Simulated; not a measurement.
# I4GaIr, a composed functional: a self-consistent calculation at fixed positions

Program: an electronic-structure code (development build), plane waves with its own PAW datasets. The cell is a known structure type with other elements put in, at an estimated volume. It was generated, and needn't be a real material.

## Input

Lengths are in Å, energies in eV and positions fractional. Keys for the starting density, mixing and convergence are left out.

```yaml
crystal:
  lattice:
    - [0.0, 6.10197731, 0.0]
    - [6.10197731, 0.0, 0.0]
    - [3.05098915, 3.05098915, -5.72913786]
  atoms:
    - { symbol: I, position: [0.63705, 0.62495, 0.24778] }
    - { symbol: I, position: [0.37505, 0.88483, 0.75222] }
    - { symbol: I, position: [0.11517, 0.12727, 0.24778] }
    - { symbol: I, position: [0.87273, 0.36295, 0.75222] }
    - { symbol: Ga, position: [0.75, 0.25, 0.5] }
    - { symbol: Ir, position: [0.5, 0.5, 0.0] }
kpoints:
  mp_grid: { grid: [4, 4, 3], shift: [0.0, 0.0, 0.0] }
magnetization:
  spin_polarized: false
scf:
  occupations: { method: fermi_dirac }
  lower_state_search: "off"
hamiltonian:
  pseudopotentials: { kind: paw }
  xc: { exchange: rpw86, correlation: lyp }
basis:
  ecutwfc: 420
```

## Result

- Free energy: -46056.9770 eV per cell, -7676.1628 eV per atom (its zero depends on the PAW datasets)
- Energy extrapolated to zero smearing: -46056.8321 eV per cell
- Valence electrons: 98
- k-points at the start of the run: 26
- Spin: not polarised

Electrons near each atom are the smooth valence density's integral over a sphere (radii in Å: I 1.40, Ga 1.40, Ir 1.40). The spheres may overlap, only waves up to 11 Å⁻¹ are summed, and the values aren't ionic charges.

| Atom | Electrons |
|---|---|
| I 1 | 15.13 |
| I 2 | 15.13 |
| I 3 | 15.13 |
| I 4 | 15.13 |
| Ga 5 | 12.19 |
| Ir 6 | 15.91 |

Long-wave Fourier components of the smooth valence density, as its integral over the cell times exp(-iG·r), in electrons:

| h k l | d, Å | Re | Im |
|---|---|---|---|
| 0 0 1 | 5.729 | 3.87 | 0.00 |
| 0 1 0 | 5.386 | -13.0 | -12.7 |
| 0 1 1 | 5.386 | -13.0 | 12.7 |
| 1 0 0 | 5.386 | -13.0 | 12.7 |
| 1 0 1 | 5.386 | -13.0 | -12.7 |
| 1 -1 0 | 4.315 | 2.41 | 0.00 |
| 1 1 1 | 4.315 | 2.41 | 0.00 |
| 1 1 0 | 3.447 | 21.0 | -44.8 |
| 1 -1 1 | 3.447 | 21.0 | -44.8 |
| 1 -1 -1 | 3.447 | 21.0 | 44.8 |
| 1 1 2 | 3.447 | 21.0 | 44.8 |
| 0 1 2 | 3.237 | -11.5 | -8.09 |
| 0 1 -1 | 3.237 | -11.5 | 8.09 |
| 1 0 2 | 3.237 | -11.5 | 8.09 |

This state isn't known to be the ground state.
